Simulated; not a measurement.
# Fe2, LDA: a self-consistent calculation at fixed positions

Program: an electronic-structure code (development build), plane waves with its own PAW datasets. The cell is a known structure type with other elements put in, at an estimated volume. It was generated, and needn't be a real material.

## Input

Lengths are in Å, energies in eV and positions fractional. Keys for the starting density, mixing and convergence are left out.

```yaml
crystal:
  lattice:
    - [2.53260604, -0.02097188, 0.02795166]
    - [-1.23955435, 2.26895789, -0.0329282]
    - [-0.1267866, 0.06808514, 4.1822846]
  atoms:
    - { symbol: Fe, position: [0.348176076, 0.662900057, 0.237529339], spin: 2.82, spin_axis: [-0.40531, 0.90881, 0.09897] }
    - { symbol: Fe, position: [0.647847481, 0.31134479, 0.752806614], spin: 2.82, spin_axis: [-0.58164, -0.81288, 0.03035] }
kpoints:
  mp_grid: { grid: [8, 8, 4], shift: [0.0, 0.5, 0.5] }
magnetization:
  noncollinear: true
  spin_orbit: false
scf:
  occupations: { method: fermi_dirac }
hamiltonian:
  pseudopotentials: { kind: paw }
  xc: lda
basis:
  ecutwfc: 420
```

## Result

The moments were held by a constraint that the input above leaves out: spin_locking {"lock_directions": true}.

- Free energy: -8839.3689 eV per cell, -4419.6844 eV per atom (its zero depends on the PAW datasets)
- Energy extrapolated to zero smearing: -8839.3064 eV per cell
- Valence electrons: 32
- k-points at the start of the run: 128
- Spin: spinor wavefunctions
- Total spin moment of the cell: about (-1.4, 0.1, 0.2) μB

Electrons near each atom are the smooth valence density's integral over a sphere (radii in Å: Fe 1.40). The spheres may overlap, only waves up to 11 Å⁻¹ are summed, and the values aren't ionic charges. The spin moments are the program's own, under a smooth weight round each atom that overlaps its neighbours', so an atom can show some of a neighbour's spin and they needn't add up to the total.

| Atom | Electrons | Spin moment (x, y, z), μB |
|---|---|---|
| Fe 1 | 15.91 | -0.57, 1.26, 0.14 |
| Fe 2 | 15.91 | -0.82, -1.13, 0.04 |

Long-wave Fourier components of the smooth valence density, as its integral over the cell times exp(-iG·r), in electrons:

| h k l | d, Å | Re | Im |
|---|---|---|---|
| 0 0 1 | 4.184 | 1.28 | 0.04 |
| 0 1 0 | 2.259 | -8.35 | -0.68 |
| 1 0 0 | 2.212 | -10.8 | -0.14 |
| 1 -1 0 | 2.205 | -8.32 | 0.57 |
| 0 0 2 | 2.092 | -17.3 | -1.05 |
| 0 1 1 | 1.994 | 14.4 | 1.61 |
| 0 1 -1 | 1.981 | -15.1 | -0.76 |
| 1 -1 -1 | 1.968 | -14.9 | 1.47 |
| 1 0 -1 | 1.967 | 12.8 | -0.23 |
| 1 0 1 | 1.945 | -13.5 | -0.58 |
| 1 -1 1 | 1.935 | 13.9 | -0.53 |
| 0 1 2 | 1.541 | 6.49 | 0.93 |
| 1 -1 -2 | 1.534 | 4.49 | -0.58 |
| 1 0 -2 | 1.530 | 8.06 | -0.39 |
